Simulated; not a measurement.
# Ce9Tl3, a composed functional: a self-consistent calculation at fixed positions

Program: an electronic-structure code (development build), plane waves with its own PAW datasets. The cell is a slab in vacuum. It was generated, and needn't be a real material.

## Input

Lengths are in Å, energies in eV and positions fractional. Keys for the starting density, mixing and convergence are left out.

```yaml
crystal:
  lattice:
    - [5.127532, 0.0, 0.0]
    - [-0.148721, 5.065554, 0.0]
    - [0.0, 0.0, 29.3851497]
  atoms:
    - { symbol: Ce, position: [0.453896, 0.494442, 0.37383758] }
    - { symbol: Ce, position: [0.411486, 0.483619, 0.53895233] }
    - { symbol: Ce, position: [0.338456, 0.509041, 0.71073824] }
    - { symbol: Ce, position: [0.005093, 0.494369, 0.29626304] }
    - { symbol: Ce, position: [0.911177, 0.521742, 0.45581977] }
    - { symbol: Ce, position: [0.831474, 0.474268, 0.61836798] }
    - { symbol: Ce, position: [0.482576, 0.985517, 0.28926176] }
    - { symbol: Ce, position: [0.449165, 0.031793, 0.45434265] }
    - { symbol: Ce, position: [0.352025, 0.975619, 0.61955814] }
    - { symbol: Tl, position: [0.952405, 0.056504, 0.37099423] }
    - { symbol: Tl, position: [0.877873, 0.976829, 0.53467081] }
    - { symbol: Tl, position: [0.863723, 0.974029, 0.70668358] }
kpoints:
  mp_grid: { grid: [4, 4, 1], shift: [0.5, 0.5, 0.0] }
magnetization:
  spin_polarized: false
scf:
  occupations: { method: gaussian, width: 0.243 }
  lower_state_search: "off"
hamiltonian:
  pseudopotentials: { kind: paw }
  xc: { exchange: rpw86, correlation: lyp }
efield:
  axis: 3
  dipole_correction: true
  amplitude: 0.0
basis:
  ecutwfc: 420
```

## Result

- Free energy: -94180.6914 eV per cell, -7848.3910 eV per atom (its zero depends on the PAW datasets)
- Energy extrapolated to zero smearing: -94179.7272 eV per cell
- Valence electrons: 147
- k-points at the start of the run: 8
- Spin: not polarised

Electrons near each atom are the smooth valence density's integral over a sphere (radii in Å: Ce 1.40, Tl 1.40). The spheres may overlap, only waves up to 11 Å⁻¹ are summed, and the values aren't ionic charges.

| Atom | Electrons |
|---|---|
| Ce 1 | 9.46 |
| Ce 2 | 9.45 |
| Ce 3 | 9.26 |
| Ce 4 | 9.40 |
| Ce 5 | 9.42 |
| Ce 6 | 9.40 |
| Ce 7 | 9.35 |
| Ce 8 | 9.43 |
| Ce 9 | 9.39 |
| Tl 10 | 11.44 |
| Tl 11 | 11.44 |
| Tl 12 | 11.32 |

Long-wave Fourier components of the smooth valence density, as the integral over the cell of the density times exp(-iG·r), in electrons:

| h k l | d, Å | Re | Im |
|---|---|---|---|
| 0 0 1 | 29.385 | -94.2 | -1.55 |
| 0 0 2 | 14.693 | 1.36 | 2.54 |
| 0 0 3 | 9.795 | 30.3 | -1.43 |
| 0 0 4 | 7.346 | 0.43 | -2.56 |
| 0 0 5 | 5.877 | -20.0 | 6.58 |
| 1 0 0 | 5.125 | 2.83 | 5.47 |
| 0 1 0 | 5.066 | 5.01 | -1.25 |
| 1 0 1 | 5.049 | -2.92 | -4.87 |
| 1 0 -1 | 5.049 | 0.66 | -5.87 |
| 0 1 1 | 4.992 | -7.50 | 2.97 |
| 0 1 -1 | 4.992 | 1.78 | 0.89 |
| 0 0 6 | 4.897 | 0.62 | -6.01 |
| 1 0 2 | 4.839 | -0.98 | 6.09 |
| 1 0 -2 | 4.839 | -3.40 | 2.87 |

This state isn't known to be the ground state. Spin polarisation was switched off, and a magnetic state may lie much lower.
